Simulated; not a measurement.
# ScBi, a composed functional: a self-consistent calculation at fixed positions

Program: an electronic-structure code (development build), plane waves with its own PAW datasets. The cell is a known structure type with other elements put in, then strained and with its atoms displaced. It was generated, and needn't be a real material.

## Input

Lengths are in Å, energies in eV and positions fractional. Keys for the starting density, mixing and convergence are left out.

```yaml
crystal:
  lattice:
    - [0.001536, 2.921211, 2.926081]
    - [2.92963, -0.003183, 2.9308]
    - [2.927097, 2.923397, -0.00065]
  atoms:
    - { symbol: Sc, position: [0.995502, 0.999016, 0.9682] }
    - { symbol: Bi, position: [0.498503, 0.536899, 0.462442] }
kpoints:
  mp_grid: { grid: [3, 3, 3], shift: [0, 0, 0] }
magnetization:
  spin_polarized: false
scf:
  occupations: { method: gaussian, width: 0.0187 }
hamiltonian:
  pseudopotentials: { kind: paw }
  xc: { preset: r2scan0, exx: 0.4 }
basis:
  ecutwfc: 500
```

## Result

The hybrid ran on the mesh above. Its free energy and density were then corrected to a 5×5×5 mesh, by adding the change that an r2SCAN run showed between the two meshes.

- Free energy: -14548.3587 eV per cell, -7274.1793 eV per atom (its zero depends on the PAW datasets)
- Valence electrons: 26
- k-points at the start of the run: 14
- Spin: not polarised

Electrons near each atom are the smooth valence density's integral over a sphere (radii in Å: Sc 1.40, Bi 1.40). The spheres may overlap, only waves up to 11 Å⁻¹ are summed, and the values aren't ionic charges.

| Atom | Electrons |
|---|---|
| Sc 1 | 9.41 |
| Bi 2 | 13.22 |

Long-wave Fourier components of the smooth valence density, as its integral over the cell times exp(-iG·r), in electrons:

| h k l | d, Å | Re | Im |
|---|---|---|---|
| 0 1 0 | 3.384 | -1.95 | 2.13 |
| 0 0 1 | 3.380 | -2.07 | -0.75 |
| 1 1 1 | 3.379 | -2.38 | 1.47 |
| 1 0 0 | 3.376 | -2.18 | 0.11 |
| 1 1 0 | 2.929 | 13.6 | -1.49 |
| 0 1 1 | 2.928 | 13.6 | 1.28 |
| 1 0 1 | 2.924 | 13.3 | 3.23 |
| 1 2 1 | 2.072 | 8.59 | 0.01 |
| 0 1 -1 | 2.071 | 8.25 | -2.88 |
| 1 -1 0 | 2.069 | 8.67 | 1.19 |
| 1 0 -1 | 2.069 | 8.63 | -1.75 |
| 1 1 2 | 2.068 | 8.27 | 2.91 |
| 2 1 1 | 2.067 | 8.63 | 1.20 |
| 1 2 0 | 1.767 | 0.43 | 1.58 |

This state isn't known to be the ground state.
